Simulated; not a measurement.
# Pb2EuAu2, a composed functional: a self-consistent calculation at fixed positions

Program: an electronic-structure code (development build), plane waves with its own PAW datasets. The cell is a known structure type with other elements put in, at an estimated volume. It was generated, and needn't be a real material.

## Input

Lengths are in Å, energies in eV and positions fractional. Keys for the starting density, mixing and convergence are left out.

```yaml
crystal:
  lattice:
    - [0.0, 4.733905, 0.0]
    - [4.733905, 0.0, 0.0]
    - [2.366952, 2.366952, -5.492502]
  atoms:
    - { symbol: Pb, position: [0.38, 0.38, 0.24] }
    - { symbol: Pb, position: [0.62, 0.62, 0.76] }
    - { symbol: Eu, position: [0.0, 0.0, 0.0], spin: 7.0 }
    - { symbol: Au, position: [0.75, 0.25, 0.5] }
    - { symbol: Au, position: [0.25, 0.75, 0.5] }
kpoints:
  mp_grid: { grid: [4, 4, 4], shift: [0, 0, 0] }
magnetization:
  spin_polarized: true
scf:
  occupations: { method: gaussian, width: 0.0498 }
hamiltonian:
  pseudopotentials: { kind: paw }
  xc: { exchange: pbesol, correlation: pbesol, exx: { coeff: 0.328 } }
basis:
  ecutwfc: 420
```

## Result

- Free energy: -58443.8794 eV per cell, -11688.7759 eV per atom (its zero depends on the PAW datasets)
- Energy extrapolated to zero smearing: -58443.8787 eV per cell
- Valence electrons: 83
- k-points at the start of the run: 13
- Spin: collinear
- Total spin moment of the cell: about 6.9 μB

Electrons near each atom are the smooth valence density's integral over a sphere (radii in Å: Pb 1.40, Eu 1.40, Au 1.40). The spheres may overlap, only waves up to 11 Å⁻¹ are summed, and the values aren't ionic charges. The spin moments are the program's own, from other spheres that don't overlap.

| Atom | Electrons | Spin moment, μB |
|---|---|---|
| Pb 1 | 12.29 | -0.01 |
| Pb 2 | 12.29 | -0.01 |
| Eu 3 | 14.80 | 6.97 |
| Au 4 | 17.94 | -0.02 |
| Au 5 | 17.94 | -0.02 |

Long-wave Fourier components of the smooth valence density, as its integral over the cell times exp(-iG·r), in electrons:

| h k l | d, Å | Re | Im |
|---|---|---|---|
| 0 0 1 | 5.492 | -17.3 | 0.00 |
| 0 1 1 | 4.347 | -2.20 | 0.00 |
| 1 0 1 | 4.347 | -2.20 | 0.00 |
| 0 1 0 | 4.347 | -2.20 | 0.00 |
| 1 0 0 | 4.347 | -2.20 | 0.00 |
| 1 1 1 | 3.347 | 1.60 | 0.00 |
| 1 -1 0 | 3.347 | 1.60 | 0.00 |
| 0 1 2 | 2.896 | 18.6 | 0.00 |
| 0 1 -1 | 2.896 | 18.6 | 0.00 |
| 1 0 2 | 2.896 | 18.6 | 0.00 |
| 1 0 -1 | 2.896 | 18.6 | 0.00 |
| 1 1 2 | 2.858 | 32.7 | 0.00 |
| 1 1 0 | 2.858 | 32.7 | 0.00 |
| 1 -1 1 | 2.858 | 32.7 | 0.00 |

This state isn't known to be the ground state.
